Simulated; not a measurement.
# MgCl3, B3LYP5: a self-consistent calculation at fixed positions

Program: an electronic-structure code (development build), plane waves with its own PAW datasets. The system is an isolated atom, molecule or cluster in a periodic box.

## Input

Lengths are in Å, energies in eV and positions fractional. Keys for the starting density, mixing and convergence are left out.

```yaml
crystal:
  lattice:
    - [16.594163, 0.0, 0.0]
    - [0.0, 16.594163, 0.0]
    - [0.0, 0.0, 16.594163]
  atoms:
    - { symbol: Mg, position: [0.5, 0.5, 0.5] }
    - { symbol: Cl, position: [0.649334471, 0.5, 0.5] }
    - { symbol: Cl, position: [0.425332765, 0.629327445, 0.5] }
    - { symbol: Cl, position: [0.425332765, 0.370672555, 0.5] }
kpoints:
  mp_grid: { grid: [1, 1, 1], shift: [0, 0, 0] }
magnetization:
  spin_polarized: true
scf:
  occupations: { method: fermi_dirac }
hamiltonian:
  pseudopotentials: { kind: paw }
  xc: b3lyp5
basis:
  ecutwfc: 420
```

## Result

- Free energy: -5178.7248 eV per cell, -1294.6812 eV per atom (its zero depends on the PAW datasets)
- Valence electrons: 31
- k-points at the start of the run: 1
- Spin: collinear
- Total spin moment of the cell: about 1.0 μB

Electrons near each atom are the smooth valence density's integral over a sphere (radii in Å: Mg 1.40, Cl 1.28). The spheres may overlap, only waves up to 11 Å⁻¹ are summed, and the values aren't ionic charges. The spin moments are the program's own, from other spheres that don't overlap.

| Atom | Electrons | Spin moment, μB |
|---|---|---|
| Mg 1 | 8.71 | -0.01 |
| Cl 2 | 6.06 | 0.26 |
| Cl 3 | 6.05 | 0.26 |
| Cl 4 | 6.05 | 0.26 |

Long-wave Fourier components of the smooth valence density, as its integral over the cell times exp(-iG·r), in electrons:

| h k l | d, Å | Re | Im |
|---|---|---|---|
| 0 0 1 | 16.594 | -30.3 | 0.00 |
| 0 1 0 | 16.594 | -25.9 | 0.00 |
| 1 0 0 | 16.594 | -25.9 | -0.68 |
| 0 1 1 | 11.734 | 25.4 | 0.00 |
| 0 1 -1 | 11.734 | 25.4 | 0.00 |
| 1 0 1 | 11.734 | 25.4 | 0.67 |
| 1 0 -1 | 11.734 | 25.4 | 0.67 |
| 1 1 0 | 11.734 | 21.6 | -1.26 |
| 1 -1 0 | 11.734 | 21.6 | -1.26 |
| 1 1 1 | 9.581 | -21.2 | 1.23 |
| 1 1 -1 | 9.581 | -21.2 | 1.23 |
| 1 -1 1 | 9.581 | -21.2 | 1.23 |
| 1 -1 -1 | 9.581 | -21.2 | 1.23 |
| 0 0 2 | 8.297 | 28.5 | 0.00 |

This state isn't known to be the ground state.
